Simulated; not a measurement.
# Fe2N4C2, a composed functional: a self-consistent calculation at fixed positions

Program: an electronic-structure code (development build), plane waves with its own PAW datasets. The cell is strained, with displaced atoms. It was generated, and needn't be a real material.

## Input

Lengths are in Å, energies in eV and positions fractional. Keys for the starting density, mixing and convergence are left out.

```yaml
crystal:
  lattice:
    - [1.586276, 2.801522, 0.036539]
    - [-1.655668, 2.841585, 0.084852]
    - [-0.13894, 0.201554, 9.494213]
  atoms:
    - { symbol: Fe, position: [0.993989, 0.99711, 0.49719] }
    - { symbol: Fe, position: [0.004325, 0.001328, 0.997923] }
    - { symbol: "N", position: [0.664369, 0.671615, 0.378403] }
    - { symbol: "N", position: [0.342255, 0.325584, 0.880454] }
    - { symbol: "N", position: [0.665924, 0.667808, 0.121023] }
    - { symbol: "N", position: [0.340283, 0.327835, 0.622898] }
    - { symbol: C, position: [0.664735, 0.673098, 0.249272] }
    - { symbol: C, position: [0.336955, 0.338342, 0.75145] }
kpoints:
  mp_grid: { grid: [5, 5, 1], shift: [0, 0, 0] }
magnetization:
  spin_polarized: false
scf:
  occupations: { method: fermi_dirac, width: 0.0438 }
hamiltonian:
  pseudopotentials: { kind: paw }
  xc:
    exchange: pbe
    correlation: pbe
    exx: [{ coeff: 0.354, omega: 0.598 }, { coeff: 0.121 }]
basis:
  ecutwfc: 420
```

## Result

The hybrid ran on the mesh above. Its free energy and density were then corrected to a 6×6×2 mesh, by adding the change that a PBE run showed between the two meshes.

- Free energy: -10991.7579 eV per cell, -1373.9697 eV per atom (its zero depends on the PAW datasets)
- Valence electrons: 60
- k-points at the start of the run: 13
- Spin: not polarised

Electrons near each atom are the smooth valence density's integral over a sphere (radii in Å: Fe 1.40, N 1.02, C 1.06). The spheres may overlap, only waves up to 11 Å⁻¹ are summed, and the values aren't ionic charges.

| Atom | Electrons |
|---|---|
| Fe 1 | 15.39 |
| Fe 2 | 15.43 |
| N 3 | 5.38 |
| N 4 | 5.39 |
| N 5 | 5.39 |
| N 6 | 5.37 |
| C 7 | 5.22 |
| C 8 | 5.22 |

Long-wave Fourier components of the smooth valence density, as the integral over the cell of the density times exp(-iG·r), in electrons:

| h k l | d, Å | Re | Im |
|---|---|---|---|
| 0 0 1 | 9.485 | 0.14 | -0.07 |
| 0 0 2 | 4.742 | 22.2 | 0.86 |
| 0 0 3 | 3.162 | 0.12 | -0.16 |
| 0 1 0 | 2.838 | 13.9 | 0.11 |
| 1 1 0 | 2.819 | 13.5 | 0.36 |
| 1 0 0 | 2.781 | 13.0 | 0.27 |
| 0 1 1 | 2.755 | 11.0 | -0.46 |
| 1 1 1 | 2.734 | -10.8 | -0.82 |
| 0 1 -1 | 2.685 | -10.8 | -0.30 |
| 1 1 -1 | 2.672 | 10.5 | -1.11 |
| 1 0 -1 | 2.671 | -10.4 | -0.50 |
| 1 0 1 | 2.666 | 10.3 | -0.93 |
| 0 1 2 | 2.487 | 21.7 | 0.76 |
| 1 1 2 | 2.469 | 21.4 | 0.73 |

This state isn't known to be the ground state. Spin polarisation was switched off, and a magnetic state may lie much lower.
